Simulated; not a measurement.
# Br5, a composed functional: a self-consistent calculation at fixed positions

Program: an electronic-structure code (development build), plane waves with its own PAW datasets. The cell is a crystal's, with a point defect. It was generated, and needn't be a real material.

## Input

Lengths are in Å, energies in eV and positions fractional. Keys for the starting density, mixing and convergence are left out.

```yaml
crystal:
  lattice:
    - [6.638653, -0.010959, -0.033739]
    - [-3.328817, 5.772332, 0.016266]
    - [-0.026024, -0.000537, 5.140008]
  atoms:
    - { symbol: Br, position: [0.37545, 0.691649, 0.982349] }
    - { symbol: Br, position: [0.722724, 0.361178, 0.974425] }
    - { symbol: Br, position: [0.506445, 0.000525, 0.569853] }
    - { symbol: Br, position: [0.478693, 0.514411, 0.537096] }
    - { symbol: Br, position: [0.99705, 0.555493, 0.531271] }
kpoints:
  mp_grid: { grid: [3, 3, 4], shift: [0.0, 0.0, 0.0] }
magnetization:
  spin_polarized: false
scf:
  occupations: { method: fermi_dirac }
  lower_state_search: "off"
hamiltonian:
  pseudopotentials: { kind: paw }
  xc:
    exchange: { pbe: { weight: 1.0, kappa: 1.096, mu: 0.1812 } }
    correlation: pbe
basis:
  ecutwfc: 420
```

## Result

- Free energy: -13821.1184 eV per cell, -2764.2237 eV per atom (its zero depends on the PAW datasets)
- Energy extrapolated to zero smearing: -13821.0004 eV per cell
- Valence electrons: 35
- k-points at the start of the run: 19
- Spin: not polarised

Electrons near each atom are the smooth valence density's integral over a sphere (radii in Å: Br 1.40). The spheres may overlap, only waves up to 11 Å⁻¹ are summed, and the values aren't ionic charges.

| Atom | Electrons |
|---|---|
| Br 1 | 5.80 |
| Br 2 | 5.79 |
| Br 3 | 5.80 |
| Br 4 | 5.80 |
| Br 5 | 5.79 |

Long-wave Fourier components of the smooth valence density, as its integral over the cell times exp(-iG·r), in electrons:

| h k l | d, Å | Re | Im |
|---|---|---|---|
| 0 1 0 | 5.767 | -10.5 | 3.22 |
| 1 -1 0 | 5.762 | -10.8 | 0.30 |
| 1 0 0 | 5.745 | -10.1 | 1.14 |
| 0 0 1 | 5.140 | -4.50 | 5.70 |
| 1 -1 -1 | 3.852 | -0.87 | 3.11 |
| 1 0 -1 | 3.848 | 0.26 | 3.65 |
| 0 1 -1 | 3.837 | 0.22 | -0.47 |
| 0 1 1 | 3.837 | -0.29 | -1.52 |
| 1 -1 1 | 3.819 | -0.58 | -1.06 |
| 1 0 1 | 3.814 | -0.21 | -0.81 |
| 1 -2 0 | 3.332 | 2.53 | 1.35 |
| 1 1 0 | 3.322 | 2.58 | -1.65 |
| 2 -1 0 | 3.319 | 2.86 | -5.45 |
| 0 2 0 | 2.883 | 4.68 | -1.29 |

This state isn't known to be the ground state.
